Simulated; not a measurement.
# MgAlF5, PBE with spin-orbit coupling: a self-consistent calculation at fixed positions

Program: an electronic-structure code (development build), plane waves with its own PAW datasets. The cell is a known structure type with other elements put in, at an estimated volume, with no exact symmetry. It was generated, and needn't be a real material.

## Input

Lengths are in Å, energies in eV and positions fractional. Keys for the starting density, mixing and convergence are left out.

```yaml
crystal:
  lattice:
    - [-0.01249024, -0.03707418, 3.47561165]
    - [3.42872208, -2.99269006, 1.75703066]
    - [3.45525506, 3.00935921, -1.78265192]
  atoms:
    - { symbol: Mg, position: [0.033219, 0.990065, 0.026763] }
    - { symbol: Al, position: [0.980183, 0.498714, 0.49903] }
    - { symbol: F, position: [0.97593, 0.757502, 0.734026] }
    - { symbol: F, position: [0.990884, 0.265834, 0.253419] }
    - { symbol: F, position: [0.520125, 0.485453, 0.526652] }
    - { symbol: F, position: [0.727352, 0.790363, 0.201107] }
    - { symbol: F, position: [0.28074, 0.232649, 0.815839] }
kpoints:
  mp_grid: { grid: [6, 4, 4], shift: [0.0, 0.5, 0.0] }
magnetization:
  noncollinear: true
  spin_orbit: true
scf:
  occupations: { method: fermi_dirac }
hamiltonian:
  pseudopotentials: { kind: paw_fr }
  xc: pbe
basis:
  ecutwfc: 420
```

## Result

- Free energy: -6512.6050 eV per cell, -930.3721 eV per atom (its zero depends on the PAW datasets)
- Energy extrapolated to zero smearing: -6512.6050 eV per cell
- Valence electrons: 48
- k-points at the start of the run: 48
- Spin: spinor wavefunctions, with every site's spin moment under 0.01 μB

Electrons near each atom are the smooth valence density's integral over a sphere (radii in Å: Mg 1.40, Al 1.40, F 0.96). The spheres may overlap, only waves up to 11 Å⁻¹ are summed, and the values aren't ionic charges.

| Atom | Electrons |
|---|---|
| Mg 1 | 10.25 |
| Al 2 | 6.47 |
| F 3 | 6.87 |
| F 4 | 6.90 |
| F 5 | 6.89 |
| F 6 | 6.83 |
| F 7 | 6.83 |

Long-wave Fourier components of the smooth valence density, as its integral over the cell times exp(-iG·r), in electrons:

| h k l | d, Å | Re | Im |
|---|---|---|---|
| 0 0 1 | 4.518 | 4.25 | -0.51 |
| 0 1 0 | 4.497 | 2.53 | -0.26 |
| 0 1 1 | 3.442 | 13.6 | -2.27 |
| 1 0 -1 | 3.111 | 1.05 | -0.45 |
| 1 1 0 | 3.093 | 0.17 | -0.24 |
| 1 1 -1 | 3.031 | 9.10 | -0.42 |
| 0 1 -1 | 2.982 | 14.2 | 1.96 |
| 1 0 0 | 2.975 | 11.0 | 0.48 |
| 1 0 -2 | 2.284 | -12.2 | -0.75 |
| 1 2 0 | 2.265 | -9.14 | -0.08 |
| 0 0 2 | 2.259 | -5.60 | -3.53 |
| 1 -1 -1 | 2.255 | -7.22 | -1.63 |
| 0 2 0 | 2.249 | -6.68 | 4.14 |
| 1 1 1 | 2.246 | -10.5 | -1.17 |

This state isn't known to be the ground state.
